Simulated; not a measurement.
# Zr2NBr, r2SCAN: a self-consistent calculation at fixed positions

Program: an electronic-structure code (development build), plane waves with its own PAW datasets. The cell is a known structure type with other elements put in, then strained and with its atoms displaced. It was generated, and needn't be a real material.

## Input

Lengths are in Å, energies in eV and positions fractional. Keys for the starting density, mixing and convergence are left out.

```yaml
crystal:
  lattice:
    - [3.464534, 0.078812, -0.017313]
    - [-1.664014, 2.941581, 0.007854]
    - [-0.077551, -1.989037, 6.658626]
  atoms:
    - { symbol: Zr, position: [0.261355, 0.544767, 0.660642] }
    - { symbol: Zr, position: [0.71987, 0.557413, 0.312789] }
    - { symbol: "N", position: [0.530283, 0.13071, 0.513962] }
    - { symbol: Br, position: [0.990825, 0.945204, 0.983241] }
kpoints:
  mp_grid: { grid: [6, 6, 3], shift: [0.5, 0.0, 0.0] }
magnetization:
  spin_polarized: false
scf:
  occupations: { method: fermi_dirac }
  lower_state_search: "off"
hamiltonian:
  pseudopotentials: { kind: paw }
  xc: r2scan
basis:
  ecutwfc: 500
```

## Result

- Free energy: -11572.0804 eV per cell, -2893.0201 eV per atom (its zero depends on the PAW datasets)
- Energy extrapolated to zero smearing: -11572.0391 eV per cell
- Valence electrons: 36
- k-points at the start of the run: 54
- Spin: not polarised

Electrons near each atom are the smooth valence density's integral over a sphere (radii in Å: Zr 1.40, N 1.02, Br 1.40). The spheres may overlap, only waves up to 11 Å⁻¹ are summed, and the values aren't ionic charges.

| Atom | Electrons |
|---|---|
| Zr 1 | 10.33 |
| Zr 2 | 10.18 |
| N 3 | 4.98 |
| Br 4 | 6.29 |

Long-wave Fourier components of the smooth valence density, as its integral over the cell times exp(-iG·r), in electrons:

| h k l | d, Å | Re | Im |
|---|---|---|---|
| 0 0 1 | 6.658 | -8.26 | 0.20 |
| 0 0 2 | 3.329 | -0.50 | -1.16 |
| 1 0 0 | 3.015 | -2.06 | 0.66 |
| 0 1 -1 | 2.946 | 4.73 | 1.00 |
| 1 0 -1 | 2.928 | -3.28 | -0.23 |
| 1 -1 0 | 2.908 | 1.65 | -1.96 |
| 0 1 0 | 2.854 | -5.99 | 2.02 |
| 1 -1 1 | 2.810 | -4.03 | -3.45 |
| 1 0 1 | 2.595 | 14.1 | 0.85 |
| 0 1 -2 | 2.558 | 9.40 | -4.24 |
| 1 -1 -1 | 2.540 | 11.2 | 3.36 |
| 1 0 -2 | 2.437 | 6.88 | -1.10 |
| 0 1 1 | 2.388 | 4.10 | 1.91 |
| 1 -1 2 | 2.356 | 4.36 | 1.83 |

This state isn't known to be the ground state.
